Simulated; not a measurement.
# Ge4Ca2Ag4, r2SCAN with spin-orbit coupling: a self-consistent calculation at fixed positions

Program: an electronic-structure code (development build), plane waves with its own PAW datasets. The cell is a known structure type with other elements put in, at an estimated volume. It was generated, and needn't be a real material.

## Input

Lengths are in Å, energies in eV and positions fractional. Keys for the starting density, mixing and convergence are left out.

```yaml
crystal:
  lattice:
    - [4.328237, 0.0, 0.0]
    - [0.0, 4.328237, 0.0]
    - [0.0, 0.0, 10.680624]
  atoms:
    - { symbol: Ge, position: [0.25, 0.25, 0.368] }
    - { symbol: Ge, position: [0.75, 0.75, 0.632] }
    - { symbol: Ca, position: [0.25, 0.25, 0.749] }
    - { symbol: Ca, position: [0.75, 0.75, 0.251] }
    - { symbol: Ag, position: [0.25, 0.25, 0.108] }
    - { symbol: Ag, position: [0.75, 0.75, 0.892] }
    - { symbol: Ge, position: [0.75, 0.25, 0.0] }
    - { symbol: Ge, position: [0.25, 0.75, 0.0] }
    - { symbol: Ag, position: [0.75, 0.25, 0.5] }
    - { symbol: Ag, position: [0.25, 0.75, 0.5] }
kpoints:
  mp_grid: { grid: [4, 4, 2], shift: [0.5, 0.5, 0.5] }
magnetization:
  noncollinear: true
  spin_orbit: true
scf:
  occupations: { method: fermi_dirac }
hamiltonian:
  pseudopotentials: { kind: paw_fr }
  xc: r2scan
basis:
  ecutwfc: 500
```

## Result

- Free energy: -51229.3346 eV per cell, -5122.9335 eV per atom (its zero depends on the PAW datasets)
- Energy extrapolated to zero smearing: -51229.3041 eV per cell
- Valence electrons: 152
- k-points at the start of the run: 3
- Spin: spinor wavefunctions, with every site's spin moment under 0.01 μB

Electrons near each atom are the smooth valence density's integral over a sphere (radii in Å: Ge 1.40, Ca 1.40, Ag 1.40). The spheres may overlap, only waves up to 11 Å⁻¹ are summed, and the values aren't ionic charges.

| Atom | Electrons |
|---|---|
| Ge 1 | 12.99 |
| Ge 2 | 12.99 |
| Ca 3 | 8.35 |
| Ca 4 | 8.35 |
| Ag 5 | 18.46 |
| Ag 6 | 18.46 |
| Ge 7 | 13.19 |
| Ge 8 | 13.19 |
| Ag 9 | 18.28 |
| Ag 10 | 18.28 |

Long-wave Fourier components of the smooth valence density, as its integral over the cell times exp(-iG·r), in electrons:

| h k l | d, Å | Re | Im |
|---|---|---|---|
| 0 0 1 | 10.681 | 0.50 | 0.00 |
| 0 0 2 | 5.340 | 46.5 | 0.00 |
| 0 1 1 | 4.011 | -21.6 | 0.00 |
| 0 1 -1 | 4.011 | 21.6 | 0.00 |
| 1 0 1 | 4.011 | -21.6 | 0.00 |
| 1 0 -1 | 4.011 | 21.6 | 0.00 |
| 0 0 3 | 3.560 | -2.46 | 0.00 |
| 0 1 2 | 3.362 | -6.27 | 0.00 |
| 0 1 -2 | 3.362 | 6.27 | 0.00 |
| 1 0 2 | 3.362 | -6.27 | 0.00 |
| 1 0 -2 | 3.362 | 6.27 | 0.00 |
| 1 1 0 | 3.061 | -11.1 | 0.00 |
| 1 -1 0 | 3.061 | 11.1 | 0.00 |
| 1 1 1 | 2.942 | -12.1 | 0.00 |

This state isn't known to be the ground state.
